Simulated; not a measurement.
# Mn6Rh6, r2SCAN: a self-consistent calculation at fixed positions

Program: an electronic-structure code (development build), plane waves with its own PAW datasets. The cell is a slab in vacuum. It was generated, and needn't be a real material.

## Input

Lengths are in Å, energies in eV and positions fractional. Keys for the starting density, mixing and convergence are left out.

```yaml
crystal:
  lattice:
    - [3.964071, 0.0, 0.0]
    - [0.087332, 3.561163, 0.0]
    - [0.0, 0.0, 27.00199942]
  atoms:
    - { symbol: Mn, position: [0.490121, 0.00753, 0.31989502] }
    - { symbol: Mn, position: [0.490419, 0.000562, 0.46593268] }
    - { symbol: Mn, position: [0.430478, 0.054207, 0.60300232] }
    - { symbol: Rh, position: [0.434053, 0.493911, 0.39199711] }
    - { symbol: Rh, position: [0.452621, 0.553664, 0.53243695] }
    - { symbol: Rh, position: [0.374083, 0.551403, 0.6852085] }
    - { symbol: Rh, position: [0.008342, 0.491882, 0.3147915] }
    - { symbol: Rh, position: [0.913652, 0.546041, 0.45808126] }
    - { symbol: Rh, position: [0.934533, 0.557899, 0.61061354] }
    - { symbol: Mn, position: [0.959382, 0.036118, 0.39294677] }
    - { symbol: Mn, position: [0.958538, 0.060468, 0.5338364] }
    - { symbol: Mn, position: [0.890951, 0.060192, 0.67617093] }
kpoints:
  mp_grid: { grid: [5, 5, 1], shift: [0.5, 0.0, 0.0] }
magnetization:
  spin_polarized: false
scf:
  occupations: { method: fermi_dirac }
  lower_state_search: "off"
hamiltonian:
  pseudopotentials: { kind: paw }
  xc: r2scan
efield:
  axis: 3
  dipole_correction: true
basis:
  ecutwfc: 500
```

## Result

- Free energy: -61903.6113 eV per cell, -5158.6343 eV per atom (its zero depends on the PAW datasets)
- Energy extrapolated to zero smearing: -61903.1476 eV per cell
- Valence electrons: 192
- k-points at the start of the run: 13
- Spin: not polarised

Electrons near each atom are the smooth valence density's integral over a sphere (radii in Å: Mn 1.40, Rh 1.40). The spheres may overlap, only waves up to 11 Å⁻¹ are summed, and the values aren't ionic charges.

| Atom | Electrons |
|---|---|
| Mn 1 | 14.28 |
| Mn 2 | 14.82 |
| Mn 3 | 14.50 |
| Rh 4 | 16.38 |
| Rh 5 | 16.40 |
| Rh 6 | 16.06 |
| Rh 7 | 16.09 |
| Rh 8 | 16.50 |
| Rh 9 | 16.33 |
| Mn 10 | 14.64 |
| Mn 11 | 14.55 |
| Mn 12 | 14.37 |

Long-wave Fourier components of the smooth valence density, as its integral over the cell times exp(-iG·r), in electrons:

| h k l | d, Å | Re | Im |
|---|---|---|---|
| 0 0 1 | 27.002 | -138 | -1.25 |
| 0 0 2 | 13.501 | 29.1 | 1.43 |
| 0 0 3 | 9.001 | 37.1 | -1.14 |
| 0 0 4 | 6.750 | -24.5 | 1.60 |
| 0 0 5 | 5.400 | -16.5 | -2.47 |
| 0 0 6 | 4.500 | 23.2 | 1.96 |
| 1 0 0 | 3.963 | 0.24 | 0.09 |
| 1 0 1 | 3.921 | 1.37 | -2.70 |
| 1 0 -1 | 3.921 | 0.46 | -2.18 |
| 0 0 7 | 3.857 | 6.10 | 0.64 |
| 1 0 2 | 3.803 | -3.88 | 4.84 |
| 1 0 -2 | 3.803 | -2.85 | 7.50 |
| 1 0 3 | 3.627 | 6.66 | -3.95 |
| 1 0 -3 | 3.627 | 3.51 | -8.11 |

This state isn't known to be the ground state.
